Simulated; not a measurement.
# Sb2Cd2Cl2Se4, PBEsol: a self-consistent calculation at fixed positions

Program: an electronic-structure code (development build), plane waves with its own PAW datasets. The cell is a known structure type with other elements put in, at an estimated volume. It was generated, and needn't be a real material.

## Input

Lengths are in Å, energies in eV and positions fractional. Keys for the starting density, mixing and convergence are left out.

```yaml
crystal:
  lattice:
    - [0.0, 3.929446, 0.0]
    - [6.466443, -1.964723, 0.0]
    - [0.187076, 0.0, -9.655372]
  atoms:
    - { symbol: Sb, position: [0.28673, 0.57346, 0.31185] }
    - { symbol: Sb, position: [0.71327, 0.42654, 0.68815] }
    - { symbol: Cd, position: [0.0, 0.0, 0.0] }
    - { symbol: Cd, position: [0.0, 0.0, 0.5] }
    - { symbol: Cl, position: [0.36487, 0.72974, 0.92411] }
    - { symbol: Cl, position: [0.63513, 0.27026, 0.07589] }
    - { symbol: Se, position: [0.35424, 0.70848, 0.54971] }
    - { symbol: Se, position: [0.64576, 0.29152, 0.45029] }
    - { symbol: Se, position: [0.91539, 0.83078, 0.25877] }
    - { symbol: Se, position: [0.08461, 0.16922, 0.74123] }
kpoints:
  mp_grid: { grid: [5, 3, 2], shift: [0.0, 0.5, 0.0] }
magnetization:
  spin_polarized: false
scf:
  occupations: { method: fermi_dirac }
  lower_state_search: "off"
hamiltonian:
  pseudopotentials: { kind: paw }
  xc: pbesol
basis:
  ecutwfc: 420
```

## Result

- Free energy: -53007.4798 eV per cell, -5300.7480 eV per atom (its zero depends on the PAW datasets)
- Energy extrapolated to zero smearing: -53007.4792 eV per cell
- Valence electrons: 148
- k-points at the start of the run: 16
- Spin: not polarised

Electrons near each atom are the smooth valence density's integral over a sphere (radii in Å: Sb 1.40, Cd 1.40, Cl 1.28, Se 1.40). The spheres may overlap, only waves up to 11 Å⁻¹ are summed, and the values aren't ionic charges.

| Atom | Electrons |
|---|---|
| Sb 1 | 13.09 |
| Sb 2 | 13.09 |
| Cd 3 | 18.58 |
| Cd 4 | 18.82 |
| Cl 5 | 6.13 |
| Cl 6 | 6.13 |
| Se 7 | 15.14 |
| Se 8 | 15.14 |
| Se 9 | 15.13 |
| Se 10 | 15.13 |

Long-wave Fourier components of the smooth valence density, as its integral over the cell times exp(-iG·r), in electrons:

| h k l | d, Å | Re | Im |
|---|---|---|---|
| 0 0 1 | 9.655 | -29.7 | 0.00 |
| 0 1 0 | 6.465 | 17.9 | 0.00 |
| 0 1 1 | 5.421 | 34.0 | 0.00 |
| 0 1 -1 | 5.325 | -7.82 | 0.00 |
| 0 0 2 | 4.828 | 18.3 | 0.00 |
| 0 1 2 | 3.905 | 23.9 | 0.00 |
| 0 1 -2 | 3.833 | 28.5 | 0.00 |
| 1 0 0 | 3.760 | 26.0 | 0.00 |
| 1 -1 0 | 3.760 | 26.0 | 0.00 |
| 1 0 1 | 3.510 | 12.3 | 0.00 |
| 1 -1 -1 | 3.510 | 12.3 | 0.00 |
| 1 0 -1 | 3.497 | 6.35 | 0.00 |
| 1 -1 1 | 3.497 | 6.35 | 0.00 |
| 0 2 0 | 3.233 | 0.12 | 0.00 |

This state isn't known to be the ground state.
